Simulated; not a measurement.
# SnRhS4Cu2, HSE06: a self-consistent calculation at fixed positions

Program: an electronic-structure code (development build), plane waves with its own PAW datasets. The cell is a known structure type with other elements put in, at an estimated volume. It was generated, and needn't be a real material.

## Input

Lengths are in Å, energies in eV and positions fractional. Keys for the starting density, mixing and convergence are left out.

```yaml
crystal:
  lattice:
    - [0.0, 5.354895, 0.0]
    - [5.354895, 0.0, 0.0]
    - [2.677447, 2.677447, -5.353803]
  atoms:
    - { symbol: Sn, position: [0.5, 0.5, 0.0] }
    - { symbol: Rh, position: [0.0, 0.0, 0.0] }
    - { symbol: S, position: [0.3753, 0.3753, 0.7336] }
    - { symbol: S, position: [0.6247, 0.1089, 0.2664] }
    - { symbol: S, position: [0.8911, 0.8911, 0.7336] }
    - { symbol: S, position: [0.1089, 0.6247, 0.2664] }
    - { symbol: Cu, position: [0.75, 0.25, 0.5] }
    - { symbol: Cu, position: [0.25, 0.75, 0.5] }
kpoints:
  mp_grid: { grid: [2, 2, 2], shift: [0, 0, 0] }
magnetization:
  spin_polarized: false
scf:
  occupations: { method: fermi_dirac }
hamiltonian:
  pseudopotentials: { kind: paw }
  xc: hse06
basis:
  ecutwfc: 420
```

## Result

The hybrid ran on the mesh above. Its free energy and density were then corrected to a 4×4×4 mesh, by adding the change that a PBE run showed between the two meshes.

- Free energy: -29293.5300 eV per cell, -3661.6913 eV per atom (its zero depends on the PAW datasets)
- Valence electrons: 93
- k-points at the start of the run: 4
- Spin: not polarised

Electrons near each atom are the smooth valence density's integral over a sphere (radii in Å: Sn 1.40, Rh 1.40, S 1.32, Cu 1.40). The spheres may overlap, only waves up to 11 Å⁻¹ are summed, and the values aren't ionic charges.

| Atom | Electrons |
|---|---|
| Sn 1 | 12.40 |
| Rh 2 | 16.45 |
| S 3 | 5.52 |
| S 4 | 5.52 |
| S 5 | 5.52 |
| S 6 | 5.52 |
| Cu 7 | 18.88 |
| Cu 8 | 18.88 |

Long-wave Fourier components of the smooth valence density, as its integral over the cell times exp(-iG·r), in electrons:

| h k l | d, Å | Re | Im |
|---|---|---|---|
| 0 0 1 | 5.354 | -10.7 | 0.00 |
| 0 1 0 | 4.789 | 3.75 | 0.00 |
| 0 1 1 | 4.789 | 3.75 | 0.00 |
| 1 0 0 | 4.789 | 3.75 | 0.00 |
| 1 0 1 | 4.789 | 3.75 | 0.00 |
| 1 -1 0 | 3.787 | -9.82 | 0.00 |
| 1 1 1 | 3.787 | -9.82 | 0.00 |
| 1 1 2 | 3.091 | 48.8 | -10.9 |
| 1 1 0 | 3.091 | 48.8 | 10.9 |
| 1 -1 1 | 3.091 | 48.8 | 10.9 |
| 1 -1 -1 | 3.091 | 48.8 | -10.9 |
| 0 1 2 | 2.970 | 2.25 | 0.00 |
| 0 1 -1 | 2.970 | 2.25 | 0.00 |
| 1 0 2 | 2.970 | 2.25 | 0.00 |

This state isn't known to be the ground state.
